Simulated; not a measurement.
# Pt4Ho2, PBE: a self-consistent calculation at fixed positions

Program: an electronic-structure code (development build), plane waves with its own PAW datasets. The cell matches entry 1523545 of the Crystallography Open Database, at 1.047 times its volume per atom.

## Input

Lengths are in Å, energies in eV and positions fractional. Keys for the starting density, mixing and convergence are left out.

```yaml
crystal:
  lattice:
    - [0.0, 3.85362834, 3.85362834]
    - [3.85362834, 0.0, 3.85362834]
    - [3.85362834, 3.85362834, 0.0]
  atoms:
    - { symbol: Pt, position: [0.625, 0.625, 0.625] }
    - { symbol: Pt, position: [0.125, 0.625, 0.625] }
    - { symbol: Pt, position: [0.625, 0.625, 0.125] }
    - { symbol: Pt, position: [0.625, 0.125, 0.625] }
    - { symbol: Ho, position: [0.0, 0.0, 0.0], spin: 4.0 }
    - { symbol: Ho, position: [0.25, 0.25, 0.25], spin: 4.0 }
kpoints:
  mp_grid: { grid: [4, 4, 4], shift: [0.0, 0.0, 0.0] }
magnetization:
  spin_polarized: true
scf:
  occupations: { method: fermi_dirac, width: 0.0538 }
hamiltonian:
  pseudopotentials: { kind: paw }
  xc: pbe
basis:
  ecutwfc: 420
```

## Result

- Free energy: -72737.2070 eV per cell, -12122.8678 eV per atom (its zero depends on the PAW datasets)
- Energy extrapolated to zero smearing: -72737.1642 eV per cell
- Valence electrons: 114
- k-points at the start of the run: 36 (the crystal's symmetry wasn't imposed)
- Spin: collinear
- Total spin moment of the cell: about 7.2 μB

Electrons near each atom are the smooth valence density's integral over a sphere (radii in Å: Pt 1.40, Ho 1.40). The spheres may overlap, only waves up to 11 Å⁻¹ are summed, and the values aren't ionic charges. The spin moments are the program's own, from other spheres that don't overlap.

| Atom | Electrons | Spin moment, μB |
|---|---|---|
| Pt 1 | 17.07 | 0.02 |
| Pt 2 | 17.08 | 0.01 |
| Pt 3 | 17.08 | 0.01 |
| Pt 4 | 17.08 | 0.01 |
| Ho 5 | 18.88 | 3.56 |
| Ho 6 | 18.88 | 3.56 |

Long-wave Fourier components of the smooth valence density, as its integral over the cell times exp(-iG·r), in electrons:

| h k l | d, Å | Re | Im |
|---|---|---|---|
| 0 1 0 | 4.450 | -3.39 | 3.39 |
| 1 0 0 | 4.450 | -3.39 | 3.39 |
| 0 0 1 | 4.450 | -3.39 | 3.39 |
| 1 1 1 | 4.450 | -3.39 | -3.39 |
| 0 1 -1 | 2.725 | 25.1 | 0.00 |
| 1 0 -1 | 2.725 | 25.1 | 0.00 |
| 1 -1 0 | 2.725 | 25.1 | 0.00 |
| 1 2 1 | 2.725 | 25.1 | 0.00 |
| 2 1 1 | 2.725 | 25.1 | 0.00 |
| 1 1 2 | 2.725 | 25.1 | 0.00 |
| 0 2 1 | 2.324 | 22.4 | 22.4 |
| 2 0 1 | 2.324 | 22.4 | 22.4 |
| 1 1 -1 | 2.324 | 22.4 | -22.4 |
| 1 2 0 | 2.324 | 22.4 | 22.4 |

This state isn't known to be the ground state. An open f shell has many self-consistent states, and a run often ends in a higher one.
